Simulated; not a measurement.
# Bi4O10Ge2, r2SCAN: a self-consistent calculation at fixed positions

Program: an electronic-structure code (development build), plane waves with its own PAW datasets. The cell is a slab in vacuum. It was generated, and needn't be a real material.

## Input

Lengths are in Å, energies in eV and positions fractional. Keys for the starting density, mixing and convergence are left out.

```yaml
crystal:
  lattice:
    - [5.605284, 0.0, 0.0]
    - [-0.035303, -5.507913, 0.0]
    - [0.0, 0.0, 19.170073]
  atoms:
    - { symbol: Bi, position: [0.275175, 0.749877, 0.099459] }
    - { symbol: Bi, position: [0.330982, 0.247329, 0.236003] }
    - { symbol: Bi, position: [0.771481, 0.758165, 0.237396] }
    - { symbol: Bi, position: [0.832195, 0.255135, 0.099034] }
    - { symbol: O, position: [0.128308, 0.470951, 0.377231] }
    - { symbol: O, position: [0.97512, 0.967933, 0.377343] }
    - { symbol: O, position: [0.215223, 0.329133, 0.038987] }
    - { symbol: O, position: [0.381992, 0.832202, 0.296935] }
    - { symbol: O, position: [0.714798, 0.330722, 0.297536] }
    - { symbol: O, position: [0.883186, 0.835457, 0.039621] }
    - { symbol: Ge, position: [0.234677, 0.78086, 0.376546] }
    - { symbol: Ge, position: [0.862457, 0.282722, 0.375895] }
    - { symbol: O, position: [0.538054, 0.52121, 0.170067] }
    - { symbol: O, position: [0.066951, 0.023184, 0.166497] }
    - { symbol: O, position: [0.033609, 0.533423, 0.165749] }
    - { symbol: O, position: [0.571586, 0.023659, 0.170017] }
kpoints:
  mp_grid: { grid: [3, 3, 1], shift: [0.5, 0.0, 0.0] }
magnetization:
  spin_polarized: false
scf:
  occupations: { method: fermi_dirac }
  lower_state_search: "off"
hamiltonian:
  pseudopotentials: { kind: paw }
  xc: r2scan
basis:
  ecutwfc: 500
```

## Result

- Free energy: -63923.8784 eV per cell, -3995.2424 eV per atom (its zero depends on the PAW datasets)
- Energy extrapolated to zero smearing: -63923.6554 eV per cell
- Valence electrons: 148
- k-points at the start of the run: 5
- Spin: not polarised

Electrons near each atom are the smooth valence density's integral over a sphere (radii in Å: Bi 1.40, O 0.95, Ge 1.40). The spheres may overlap, only waves up to 11 Å⁻¹ are summed, and the values aren't ionic charges.

| Atom | Electrons |
|---|---|
| Bi 1 | 12.52 |
| Bi 2 | 12.57 |
| Bi 3 | 12.56 |
| Bi 4 | 12.52 |
| O 5 | 5.75 |
| O 6 | 5.74 |
| O 7 | 5.36 |
| O 8 | 5.69 |
| O 9 | 5.70 |
| O 10 | 5.35 |
| Ge 11 | 14.02 |
| Ge 12 | 13.93 |
| O 13 | 5.66 |
| O 14 | 5.66 |
| O 15 | 5.67 |
| O 16 | 5.67 |

Long-wave Fourier components of the smooth valence density, as its integral over the cell times exp(-iG·r), in electrons:

| h k l | d, Å | Re | Im |
|---|---|---|---|
| 0 0 1 | 19.170 | 18.0 | -109 |
| 0 0 2 | 9.585 | -29.1 | -11.5 |
| 0 0 3 | 6.390 | 5.91 | -25.9 |
| 1 0 0 | 5.605 | 18.4 | -5.76 |
| 0 1 0 | 5.508 | 0.54 | 0.24 |
| 1 0 1 | 5.380 | -5.21 | -6.03 |
| 1 0 -1 | 5.380 | -1.05 | 8.17 |
| 0 1 1 | 5.294 | 0.32 | -0.77 |
| 0 1 -1 | 5.294 | -0.24 | 0.41 |
| 1 0 2 | 4.839 | 17.8 | 4.14 |
| 1 0 -2 | 4.839 | 11.8 | -14.2 |
| 0 0 4 | 4.793 | -30.8 | -4.63 |
| 0 1 2 | 4.776 | -0.80 | -0.26 |
| 0 1 -2 | 4.776 | -0.75 | -0.17 |

This state isn't known to be the ground state.
